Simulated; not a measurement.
# Cu2Au2F6, r2SCAN +U: a self-consistent calculation at fixed positions

Program: an electronic-structure code (development build), plane waves with its own PAW datasets. The cell is a known structure type with other elements put in, at an estimated volume. It was generated, and needn't be a real material.

## Input

Lengths are in Å, energies in eV and positions fractional. Keys for the starting density, mixing and convergence are left out.

```yaml
crystal:
  lattice:
    - [3.804577, 0.0, 3.804577]
    - [0.0, 3.804577, 0.0]
    - [3.804577, 0.0, -3.804577]
  atoms:
    - { symbol: Cu, position: [0.0, 0.5, 0.5], spin: 1.0 }
    - { symbol: Cu, position: [0.5, 0.5, 0.0], spin: -1.0 }
    - { symbol: Au, position: [0.0, 0.0, 0.0] }
    - { symbol: Au, position: [0.5, 0.0, 0.5] }
    - { symbol: F, position: [0.25, 0.5, 0.25] }
    - { symbol: F, position: [0.75, 0.5, 0.75] }
    - { symbol: F, position: [0.25, 0.5, 0.75] }
    - { symbol: F, position: [0.75, 0.5, 0.25] }
    - { symbol: F, position: [0.0, 0.0, 0.5] }
    - { symbol: F, position: [0.5, 0.0, 0.0] }
kpoints:
  mp_grid: { grid: [4, 5, 4], shift: [0.5, 0.5, 0.5] }
magnetization:
  spin_polarized: true
scf:
  occupations: { method: fermi_dirac }
hamiltonian:
  pseudopotentials: { kind: paw }
  xc: r2scan
  hubbard:
    projectors: all-electron-ortho-atomic
    sites: [{ species: Cu, l: d, u_eff: 3.49 }]
    double_counting: amf
basis:
  ecutwfc: 500
```

## Result

- Free energy: -44442.6665 eV per cell, -4444.2666 eV per atom (its zero depends on the PAW datasets)
- Energy extrapolated to zero smearing: -44442.6475 eV per cell
- Valence electrons: 118
- k-points at the start of the run: 40 (the crystal's symmetry wasn't imposed)
- Spin: collinear
- Total spin moment of the cell: about 0.0 μB

Electrons near each atom are the smooth valence density's integral over a sphere (radii in Å: Cu 1.40, Au 1.40, F 0.96). The spheres may overlap, only waves up to 11 Å⁻¹ are summed, and the values aren't ionic charges. The spin moments are the program's own, from other spheres that don't overlap.

| Atom | Electrons | Spin moment, μB |
|---|---|---|
| Cu 1 | 19.58 | 0.87 |
| Cu 2 | 19.58 | -0.87 |
| Au 3 | 17.59 | 0.00 |
| Au 4 | 17.59 | 0.00 |
| F 5 | 6.78 | 0.03 |
| F 6 | 6.78 | 0.03 |
| F 7 | 6.78 | -0.03 |
| F 8 | 6.78 | -0.03 |
| F 9 | 6.78 | 0.02 |
| F 10 | 6.78 | -0.02 |

Long-wave Fourier components of the smooth valence density, as its integral over the cell times exp(-iG·r), in electrons:

| h k l | d, Å | Re | Im |
|---|---|---|---|
| 0 1 0 | 3.805 | -15.5 | 0.00 |
| 1 0 1 | 3.805 | -15.6 | 0.00 |
| 1 0 -1 | 3.805 | -15.6 | 0.00 |
| 0 0 2 | 2.690 | 38.4 | 0.00 |
| 1 1 1 | 2.690 | 38.4 | 0.00 |
| 1 1 -1 | 2.690 | 38.4 | 0.00 |
| 1 -1 1 | 2.690 | 38.4 | 0.00 |
| 1 -1 -1 | 2.690 | 38.3 | 0.00 |
| 2 0 0 | 2.690 | 38.4 | 0.00 |
| 1 0 2 | 2.406 | -0.08 | 0.00 |
| 1 0 -2 | 2.406 | 0.09 | 0.00 |
| 2 0 1 | 2.406 | 0.08 | 0.00 |
| 2 0 -1 | 2.406 | -0.08 | 0.00 |
| 0 1 2 | 2.197 | 18.8 | 0.00 |

This state isn't known to be the ground state.
